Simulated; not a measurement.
# NiO2H2, r2SCAN +U: a self-consistent calculation at fixed positions

Program: an electronic-structure code (development build), plane waves with its own PAW datasets. The cell is strained, with displaced atoms. It was generated, and needn't be a real material.

## Input

Lengths are in Å, energies in eV and positions fractional. Keys for the starting density, mixing and convergence are left out.

```yaml
crystal:
  lattice:
    - [3.178289, -0.085236, -0.099215]
    - [-1.662961, 2.626904, 0.023422]
    - [-0.146151, -0.044541, 4.69718]
  atoms:
    - { symbol: Ni, position: [0.993162, 0.981563, 0.992294] }
    - { symbol: O, position: [0.347641, 0.688257, 0.200719] }
    - { symbol: O, position: [0.659323, 0.316306, 0.793777] }
    - { symbol: H, position: [0.332133, 0.659578, 0.458904] }
    - { symbol: H, position: [0.66088, 0.334246, 0.551062] }
kpoints:
  mp_grid: { grid: [7, 7, 4], shift: [0.0, 0.0, 0.0] }
magnetization:
  spin_polarized: true
scf:
  occupations: { method: fermi_dirac, width: 0.0359 }
hamiltonian:
  pseudopotentials: { kind: paw }
  xc: r2scan
  hubbard:
    projectors: all-electron-ortho-atomic
    sites: [{ species: Ni, l: d, u_eff: 1.2 }]
    double_counting: amf
basis:
  ecutwfc: 500
```

## Result

- Free energy: -7013.5387 eV per cell, -1402.7077 eV per atom (its zero depends on the PAW datasets)
- Energy extrapolated to zero smearing: -7013.5387 eV per cell
- Valence electrons: 32
- k-points at the start of the run: 99
- Spin: collinear
- Total spin moment of the cell: about 2.0 μB

Electrons near each atom are the smooth valence density's integral over a sphere (radii in Å: Ni 1.38, O 0.95, H 0.66). The spheres may overlap, only waves up to 11 Å⁻¹ are summed, and the values aren't ionic charges. The spin moments are the program's own, from other spheres that don't overlap.

| Atom | Electrons | Spin moment, μB |
|---|---|---|
| Ni 1 | 17.88 | 1.66 |
| O 2 | 5.72 | 0.09 |
| O 3 | 5.79 | 0.08 |
| H 4 | 0.63 | 0.00 |
| H 5 | 0.72 | 0.00 |

Eigenvalues of the Hubbard occupation matrices (spin up; spin down):

- Ni 1 3d: 0.99 0.99 0.99 1.00 1.00; 0.15 0.16 0.99 0.99 0.99

Long-wave Fourier components of the smooth valence density, as the integral over the cell of the density times exp(-iG·r), in electrons:

| h k l | d, Å | Re | Im |
|---|---|---|---|
| 0 0 1 | 4.689 | 17.4 | 0.84 |
| 1 -1 0 | 2.772 | 7.89 | -0.92 |
| 1 0 0 | 2.636 | 7.64 | 0.64 |
| 0 1 0 | 2.581 | 8.84 | 1.46 |
| 1 -1 -1 | 2.433 | 4.83 | -1.28 |
| 1 0 -1 | 2.363 | 17.1 | -0.21 |
| 0 0 2 | 2.345 | 6.09 | 0.89 |
| 1 -1 1 | 2.342 | 17.1 | -0.26 |
| 0 1 -1 | 2.283 | 4.66 | 1.02 |
| 0 1 1 | 2.240 | 17.1 | 1.87 |
| 1 0 1 | 2.238 | 4.92 | 1.06 |
| 1 -1 -2 | 1.830 | 9.69 | -1.64 |
| 1 0 -2 | 1.810 | 13.9 | -0.84 |
| 0 1 -2 | 1.755 | 8.53 | 0.24 |

This state isn't known to be the ground state.
